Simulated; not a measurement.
# Pr2Ag4, PBE: a self-consistent calculation at fixed positions

Program: an electronic-structure code (development build), plane waves with its own PAW datasets. The cell is disordered. It was generated, and needn't be a real material.

## Input

Lengths are in Å, energies in eV and positions fractional. Keys for the starting density, mixing and convergence are left out.

```yaml
crystal:
  lattice:
    - [4.361042, 0.683791, 0.891233]
    - [0.033221, 6.45737, -0.012887]
    - [0.105603, 1.550263, 5.582602]
  atoms:
    - { symbol: Pr, position: [0.538702, 0.831566, 0.146055] }
    - { symbol: Pr, position: [0.053919, 0.201657, 0.831714] }
    - { symbol: Ag, position: [0.660118, 0.20324, 0.36842] }
    - { symbol: Ag, position: [0.479978, 0.535539, 0.822274] }
    - { symbol: Ag, position: [0.127336, 0.457071, 0.291568] }
    - { symbol: Ag, position: [0.924918, 0.793943, 0.531034] }
kpoints:
  mp_grid: { grid: [4, 3, 4], shift: [0.5, 0.0, 0.0] }
magnetization:
  spin_polarized: false
scf:
  occupations: { method: fermi_dirac }
  lower_state_search: "off"
hamiltonian:
  pseudopotentials: { kind: paw }
  xc: pbe
basis:
  ecutwfc: 420
```

## Result

- Free energy: -44229.6812 eV per cell, -7371.6135 eV per atom (its zero depends on the PAW datasets)
- Energy extrapolated to zero smearing: -44229.1464 eV per cell
- Valence electrons: 102
- k-points at the start of the run: 24
- Spin: not polarised

Electrons near each atom are the smooth valence density's integral over a sphere (radii in Å: Pr 1.40, Ag 1.40). The spheres may overlap, only waves up to 11 Å⁻¹ are summed, and the values aren't ionic charges.

| Atom | Electrons |
|---|---|
| Pr 1 | 10.40 |
| Pr 2 | 10.40 |
| Ag 3 | 18.06 |
| Ag 4 | 18.05 |
| Ag 5 | 18.11 |
| Ag 6 | 18.06 |

Long-wave Fourier components of the smooth valence density, as its integral over the cell times exp(-iG·r), in electrons:

| h k l | d, Å | Re | Im |
|---|---|---|---|
| 0 1 0 | 6.196 | -15.5 | -1.53 |
| 0 0 1 | 5.452 | -14.0 | -9.41 |
| 0 1 1 | 4.680 | -14.4 | -4.37 |
| 1 0 0 | 4.341 | 0.71 | 6.33 |
| 1 0 1 | 3.826 | -14.6 | -16.0 |
| 1 1 0 | 3.729 | 3.39 | 18.6 |
| 1 1 1 | 3.698 | 18.5 | -9.30 |
| 0 1 -1 | 3.683 | 2.40 | 1.02 |
| 1 -1 0 | 3.404 | 4.56 | 14.5 |
| 0 2 0 | 3.098 | -6.81 | 2.31 |
| 1 0 -1 | 3.085 | -17.4 | -7.82 |
| 0 2 1 | 3.018 | 27.2 | -0.80 |
| 1 -1 1 | 2.942 | 13.6 | 46.2 |
| 1 -1 -1 | 2.836 | 0.78 | -14.7 |

This state isn't known to be the ground state.
